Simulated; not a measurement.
# RbScS2, HSE06: a self-consistent calculation at fixed positions

Program: an electronic-structure code (development build), plane waves with its own PAW datasets. The cell matches entry 2020008 of the Crystallography Open Database, at 0.969 times its volume per atom.

## Input

Lengths are in Å, energies in eV and positions fractional. Keys for the starting density, mixing and convergence are left out.

```yaml
crystal:
  lattice:
    - [1.89499811, 1.09408074, 7.47331561]
    - [-1.89499811, 1.09408074, 7.47331561]
    - [0.0, -2.18815158, 7.47331561]
  atoms:
    - { symbol: Rb, position: [0.0, 0.0, 0.0] }
    - { symbol: Sc, position: [0.5, 0.5, 0.5] }
    - { symbol: S, position: [0.22811, 0.22811, 0.22811] }
    - { symbol: S, position: [0.77189, 0.77189, 0.77189] }
kpoints:
  mp_grid: { grid: [2, 2, 2], shift: [0, 0, 0] }
magnetization:
  spin_polarized: false
scf:
  occupations: { method: fermi_dirac, width: 0.0172 }
hamiltonian:
  pseudopotentials: { kind: paw }
  xc: hse06
basis:
  ecutwfc: 420
```

## Result

The hybrid ran on the mesh above. Its free energy and density were then corrected to a 6×6×6 mesh, by adding the change that a PBE run showed between the two meshes.

- Free energy: -7218.4417 eV per cell, -1804.6104 eV per atom (its zero depends on the PAW datasets)
- Valence electrons: 32
- k-points at the start of the run: 4
- Spin: not polarised

Electrons near each atom are the smooth valence density's integral over a sphere (radii in Å: Rb 1.40, Sc 1.40, S 1.32). The spheres may overlap, only waves up to 11 Å⁻¹ are summed, and the values aren't ionic charges.

| Atom | Electrons |
|---|---|
| Rb 1 | 7.50 |
| Sc 2 | 9.49 |
| S 3 | 5.46 |
| S 4 | 5.46 |

Long-wave Fourier components of the smooth valence density, as its integral over the cell times exp(-iG·r), in electrons:

| h k l | d, Å | Re | Im |
|---|---|---|---|
| 1 1 1 | 7.473 | -6.40 | 0.00 |
| 2 2 2 | 3.737 | 7.50 | 0.00 |
| 0 1 0 | 3.248 | -1.15 | 0.00 |
| 1 0 0 | 3.248 | -1.15 | 0.00 |
| 0 0 1 | 3.248 | -1.15 | 0.00 |
| 0 1 1 | 3.150 | 5.26 | 0.00 |
| 1 0 1 | 3.150 | 5.26 | 0.00 |
| 1 1 0 | 3.150 | 5.26 | 0.00 |
| 1 1 2 | 2.832 | 13.9 | 0.00 |
| 1 2 1 | 2.832 | 13.9 | 0.00 |
| 2 1 1 | 2.832 | 13.9 | 0.00 |
| 1 2 2 | 2.648 | 0.56 | 0.00 |
| 2 1 2 | 2.648 | 0.56 | 0.00 |
| 2 2 1 | 2.648 | 0.56 | 0.00 |

This state isn't known to be the ground state.
